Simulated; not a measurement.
# Eu4F8, PBE: a self-consistent calculation at fixed positions

Program: an electronic-structure code (development build), plane waves with its own PAW datasets. The cell is disordered. It was generated, and needn't be a real material.

## Input

Lengths are in Å, energies in eV and positions fractional. Keys for the starting density, mixing and convergence are left out.

```yaml
crystal:
  lattice:
    - [6.730258, -1.012, -0.016294]
    - [1.37094, 5.604608, -1.250296]
    - [0.044819, -0.741645, 5.588124]
  atoms:
    - { symbol: Eu, position: [0.753441, 0.184077, 0.677793] }
    - { symbol: Eu, position: [0.235875, 0.313659, 0.80777] }
    - { symbol: Eu, position: [0.972865, 0.553513, 0.398703] }
    - { symbol: Eu, position: [0.49156, 0.810004, 0.891312] }
    - { symbol: F, position: [0.198536, 0.746394, 0.156512] }
    - { symbol: F, position: [0.797094, 0.886613, 0.15765] }
    - { symbol: F, position: [0.636338, 0.745253, 0.30476] }
    - { symbol: F, position: [0.452628, 0.944331, 0.489276] }
    - { symbol: F, position: [0.000511, 0.808766, 0.945962] }
    - { symbol: F, position: [0.548802, 0.465979, 0.088094] }
    - { symbol: F, position: [0.009126, 0.956554, 0.300933] }
    - { symbol: F, position: [0.281504, 0.054622, 0.323227] }
kpoints:
  mp_grid: { grid: [3, 3, 4], shift: [0.5, 0.5, 0.0] }
magnetization:
  spin_polarized: false
scf:
  occupations: { method: fermi_dirac }
  lower_state_search: "off"
hamiltonian:
  pseudopotentials: { kind: paw }
  xc: pbe
basis:
  ecutwfc: 420
```

## Result

- Free energy: -41494.3212 eV per cell, -3457.8601 eV per atom (its zero depends on the PAW datasets)
- Energy extrapolated to zero smearing: -41492.6321 eV per cell
- Valence electrons: 124
- k-points at the start of the run: 19
- Spin: not polarised

Electrons near each atom are the smooth valence density's integral over a sphere (radii in Å: Eu 1.40, F 0.96). The spheres may overlap, only waves up to 11 Å⁻¹ are summed, and the values aren't ionic charges.

| Atom | Electrons |
|---|---|
| Eu 1 | 14.72 |
| Eu 2 | 14.73 |
| Eu 3 | 14.66 |
| Eu 4 | 14.66 |
| F 5 | 6.73 |
| F 6 | 6.70 |
| F 7 | 6.71 |
| F 8 | 6.71 |
| F 9 | 6.64 |
| F 10 | 6.64 |
| F 11 | 6.72 |
| F 12 | 6.68 |

Long-wave Fourier components of the smooth valence density, as its integral over the cell times exp(-iG·r), in electrons:

| h k l | d, Å | Re | Im |
|---|---|---|---|
| 1 0 0 | 6.767 | 0.34 | -0.09 |
| 0 1 0 | 5.537 | 11.3 | 15.9 |
| 0 0 1 | 5.307 | 3.72 | -5.19 |
| 0 1 -1 | 4.703 | -30.3 | 14.4 |
| 1 1 0 | 4.520 | -11.6 | -0.14 |
| 1 0 1 | 4.299 | -8.77 | -19.5 |
| 1 -1 0 | 4.084 | -3.51 | 4.50 |
| 1 0 -1 | 4.063 | -11.2 | 4.65 |
| 1 1 -1 | 3.929 | 15.4 | 5.01 |
| 1 -1 1 | 3.798 | -0.55 | -1.75 |
| 2 0 0 | 3.384 | 5.09 | -1.24 |
| 0 1 1 | 3.314 | 21.8 | 9.50 |
| 1 1 1 | 3.099 | 9.36 | 5.62 |
| 2 1 0 | 3.030 | -3.64 | 38.4 |

This state isn't known to be the ground state.
